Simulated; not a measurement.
# GeCu2Se4CdWCl6, PBE: a self-consistent calculation at fixed positions

Program: an electronic-structure code (development build), plane waves with its own PAW datasets. The cell is a stack of two films. It was generated, and needn't be a real material.

## Input

Lengths are in Å, energies in eV and positions fractional. Keys for the starting density, mixing and convergence are left out.

```yaml
crystal:
  lattice:
    - [6.018921, 0.017905, -0.009026]
    - [3.026859, 5.86877, -0.021688]
    - [-0.017068, -0.033424, 11.31885]
  atoms:
    - { symbol: Ge, position: [0.830843, 0.648479, 0.0307] }
    - { symbol: Cu, position: [0.908938, 0.449595, 0.377868] }
    - { symbol: Cu, position: [0.508225, 0.270926, 0.133934] }
    - { symbol: Se, position: [0.523842, 0.783349, 0.444807] }
    - { symbol: Se, position: [0.458637, 0.937111, 0.075535] }
    - { symbol: Se, position: [0.121662, 0.53159, 0.195791] }
    - { symbol: Se, position: [0.781052, 0.167927, 0.347586] }
    - { symbol: Cd, position: [0.210351, 0.899758, 0.249444] }
    - { symbol: W, position: [0.346395, 0.649894, 0.718568] }
    - { symbol: Cl, position: [0.645427, 0.651396, 0.838395] }
    - { symbol: Cl, position: [0.048883, 0.936333, 0.826804] }
    - { symbol: Cl, position: [0.341977, 0.348233, 0.841709] }
    - { symbol: Cl, position: [0.033141, 0.647779, 0.597134] }
    - { symbol: Cl, position: [0.640436, 0.353351, 0.592493] }
    - { symbol: Cl, position: [0.324426, 0.931719, 0.610434] }
kpoints:
  mp_grid: { grid: [4, 3, 2], shift: [0.0, 0.0, 0.5] }
magnetization:
  spin_polarized: false
scf:
  occupations: { method: fermi_dirac }
  lower_state_search: "off"
hamiltonian:
  pseudopotentials: { kind: paw }
  xc: pbe
basis:
  ecutwfc: 420
```

## Result

- Free energy: -64540.2936 eV per cell, -4302.6862 eV per atom (its zero depends on the PAW datasets)
- Energy extrapolated to zero smearing: -64540.1346 eV per cell
- Valence electrons: 192
- k-points at the start of the run: 12
- Spin: not polarised

Electrons near each atom are the smooth valence density's integral over a sphere (radii in Å: Ge 1.40, Cu 1.40, Se 1.40, Cd 1.40, W 1.40, Cl 1.28). The spheres may overlap, only waves up to 11 Å⁻¹ are summed, and the values aren't ionic charges.

| Atom | Electrons |
|---|---|
| Ge 1 | 12.90 |
| Cu 2 | 18.31 |
| Cu 3 | 18.33 |
| Se 4 | 15.03 |
| Se 5 | 15.18 |
| Se 6 | 15.10 |
| Se 7 | 14.92 |
| Cd 8 | 18.72 |
| W 9 | 12.63 |
| Cl 10 | 6.35 |
| Cl 11 | 6.26 |
| Cl 12 | 6.19 |
| Cl 13 | 6.24 |
| Cl 14 | 6.22 |
| Cl 15 | 6.43 |

Long-wave Fourier components of the smooth valence density, as its integral over the cell times exp(-iG·r), in electrons:

| h k l | d, Å | Re | Im |
|---|---|---|---|
| 0 0 1 | 11.319 | -0.75 | -46.4 |
| 0 1 0 | 5.860 | -12.6 | 21.1 |
| 0 0 2 | 5.659 | -17.6 | -8.03 |
| 1 1 0 | 5.367 | -1.09 | -14.1 |
| 1 0 0 | 5.341 | -15.0 | -6.24 |
| 0 1 -1 | 5.216 | 22.1 | 6.33 |
| 0 1 1 | 5.191 | -11.3 | -7.53 |
| 1 1 -1 | 4.859 | -18.9 | 13.6 |
| 1 1 1 | 4.839 | -22.8 | 36.0 |
| 1 0 1 | 4.830 | -7.32 | -20.4 |
| 1 0 -1 | 4.830 | -17.8 | -0.01 |
| 0 1 -2 | 4.083 | -3.25 | 9.85 |
| 0 1 2 | 4.059 | 4.93 | 3.82 |
| 1 1 -2 | 3.905 | -69.8 | -23.2 |

This state isn't known to be the ground state.
